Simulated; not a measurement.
# F8Ba2Cu2Rh, PBE: a self-consistent calculation at fixed positions

Program: an electronic-structure code (development build), plane waves with its own PAW datasets. The cell is a crystal's, with a point defect. It was generated, and needn't be a real material.

## Input

Lengths are in Å, energies in eV and positions fractional. Keys for the starting density, mixing and convergence are left out.

```yaml
crystal:
  lattice:
    - [4.606636, -0.012928, -0.042108]
    - [2.323496, -7.339449, -0.035754]
    - [0.052221, -0.011681, -5.884403]
  atoms:
    - { symbol: F, position: [0.933163, 0.131606, 0.959998] }
    - { symbol: F, position: [0.075659, 0.866674, 0.462503] }
    - { symbol: F, position: [0.471939, 0.038939, 0.667579] }
    - { symbol: F, position: [0.528089, 0.959463, 0.153447] }
    - { symbol: F, position: [0.307304, 0.392052, 0.752482] }
    - { symbol: F, position: [0.70061, 0.603855, 0.246963] }
    - { symbol: F, position: [0.323247, 0.341122, 0.240039] }
    - { symbol: F, position: [0.668063, 0.657124, 0.749446] }
    - { symbol: Ba, position: [0.140291, 0.720217, 0.007998] }
    - { symbol: Ba, position: [0.867636, 0.275892, 0.496271] }
    - { symbol: Cu, position: [0.403206, 0.181881, 0.978512] }
    - { symbol: Cu, position: [0.588134, 0.813817, 0.481068] }
    - { symbol: Rh, position: [0.934714, 0.370075, 0.988525] }
kpoints:
  mp_grid: { grid: [4, 3, 3], shift: [0.0, 0.0, 0.0] }
magnetization:
  spin_polarized: false
scf:
  occupations: { method: tetrahedron }
  lower_state_search: "off"
hamiltonian:
  pseudopotentials: { kind: paw }
  xc: pbe
basis:
  ecutwfc: 420
```

## Result

- Free energy: -38023.0903 eV per cell, -2924.8531 eV per atom (its zero depends on the PAW datasets)
- Valence electrons: 131
- k-points at the start of the run: 19
- Spin: not polarised

Electrons near each atom are the smooth valence density's integral over a sphere (radii in Å: F 0.96, Ba 1.40, Cu 1.40, Rh 1.40). The spheres may overlap, only waves up to 11 Å⁻¹ are summed, and the values aren't ionic charges.

| Atom | Electrons |
|---|---|
| F 1 | 6.76 |
| F 2 | 6.64 |
| F 3 | 6.69 |
| F 4 | 6.70 |
| F 5 | 6.70 |
| F 6 | 6.69 |
| F 7 | 6.71 |
| F 8 | 6.69 |
| Ba 9 | 7.29 |
| Ba 10 | 7.35 |
| Cu 11 | 19.06 |
| Cu 12 | 18.47 |
| Rh 13 | 16.55 |

Long-wave Fourier components of the smooth valence density, as its integral over the cell times exp(-iG·r), in electrons:

| h k l | d, Å | Re | Im |
|---|---|---|---|
| 0 1 0 | 7.333 | 5.26 | -11.2 |
| 0 0 1 | 5.884 | 15.7 | 1.27 |
| 0 1 1 | 4.598 | -2.18 | -36.4 |
| 0 1 -1 | 4.580 | -15.9 | -36.2 |
| 1 1 0 | 4.401 | -36.1 | -14.4 |
| 1 0 0 | 4.388 | -18.8 | 4.01 |
| 0 2 0 | 3.666 | -23.3 | 11.8 |
| 1 1 1 | 3.556 | -7.27 | 7.19 |
| 1 0 1 | 3.545 | 13.6 | -13.3 |
| 1 1 -1 | 3.494 | -3.84 | 8.23 |
| 1 0 -1 | 3.491 | 7.66 | -12.5 |
| 1 2 0 | 3.362 | 6.50 | 11.0 |
| 1 -1 0 | 3.343 | 1.31 | 4.74 |
| 0 2 1 | 3.117 | 8.85 | -20.4 |

This state isn't known to be the ground state.
